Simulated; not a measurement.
# CdI2Li2AgAl, a composed functional: a self-consistent calculation at fixed positions

Program: an electronic-structure code (development build), plane waves with its own PAW datasets. The cell is a stack of two films. It was generated, and needn't be a real material.

## Input

Lengths are in Å, energies in eV and positions fractional. Keys for the starting density, mixing and convergence are left out.

```yaml
crystal:
  lattice:
    - [4.417628, -0.01731, 0.017121]
    - [2.193822, 3.786271, 0.079217]
    - [0.042151, 0.200858, 10.657134]
  atoms:
    - { symbol: Cd, position: [0.678858, 0.429277, 0.300422] }
    - { symbol: I, position: [0.016013, 0.743684, 0.453073] }
    - { symbol: I, position: [0.345646, 0.067171, 0.155313] }
    - { symbol: Li, position: [0.886276, 0.877171, 0.921456] }
    - { symbol: Ag, position: [0.90441, 0.885459, 0.652604] }
    - { symbol: Al, position: [0.221961, 0.211154, 0.743828] }
    - { symbol: Li, position: [0.549467, 0.557115, 0.837137] }
kpoints:
  mp_grid: { grid: [5, 5, 2], shift: [0.0, 0.0, 0.5] }
magnetization:
  spin_polarized: false
scf:
  occupations: { method: fermi_dirac }
  lower_state_search: "off"
hamiltonian:
  pseudopotentials: { kind: paw }
  xc: { exchange: r2scan, correlation: pbe }
basis:
  ecutwfc: 500
```

## Result

- Free energy: -31876.2620 eV per cell, -4553.7517 eV per atom (its zero depends on the PAW datasets)
- Energy extrapolated to zero smearing: -31876.2108 eV per cell
- Valence electrons: 82
- k-points at the start of the run: 25
- Spin: not polarised

Electrons near each atom are the smooth valence density's integral over a sphere (radii in Å: Cd 1.40, I 1.40, Li 1.40, Ag 1.40, Al 1.40). The spheres may overlap, only waves up to 11 Å⁻¹ are summed, and the values aren't ionic charges.

| Atom | Electrons |
|---|---|
| Cd 1 | 18.63 |
| I 2 | 15.39 |
| I 3 | 15.13 |
| Li 4 | 2.45 |
| Ag 5 | 18.45 |
| Al 6 | 1.91 |
| Li 7 | 2.65 |

Long-wave Fourier components of the smooth valence density, as its integral over the cell times exp(-iG·r), in electrons:

| h k l | d, Å | Re | Im |
|---|---|---|---|
| 0 0 1 | 10.651 | -19.1 | -14.9 |
| 0 0 2 | 5.326 | -14.8 | -6.49 |
| 1 0 0 | 3.831 | 10.3 | 11.8 |
| 1 1 0 | 3.804 | 6.79 | 10.5 |
| 0 1 0 | 3.793 | 7.42 | 11.2 |
| 1 0 -1 | 3.619 | -16.8 | -28.7 |
| 0 1 1 | 3.616 | -9.97 | -3.46 |
| 1 1 1 | 3.612 | -32.3 | -17.9 |
| 1 0 1 | 3.591 | -21.3 | 5.38 |
| 1 1 -1 | 3.554 | 10.3 | -18.6 |
| 0 0 3 | 3.550 | 5.18 | 2.07 |
| 0 1 -1 | 3.531 | 19.3 | -27.4 |
| 0 1 2 | 3.146 | 4.33 | -13.2 |
| 1 1 2 | 3.134 | -0.58 | 28.5 |

This state isn't known to be the ground state.
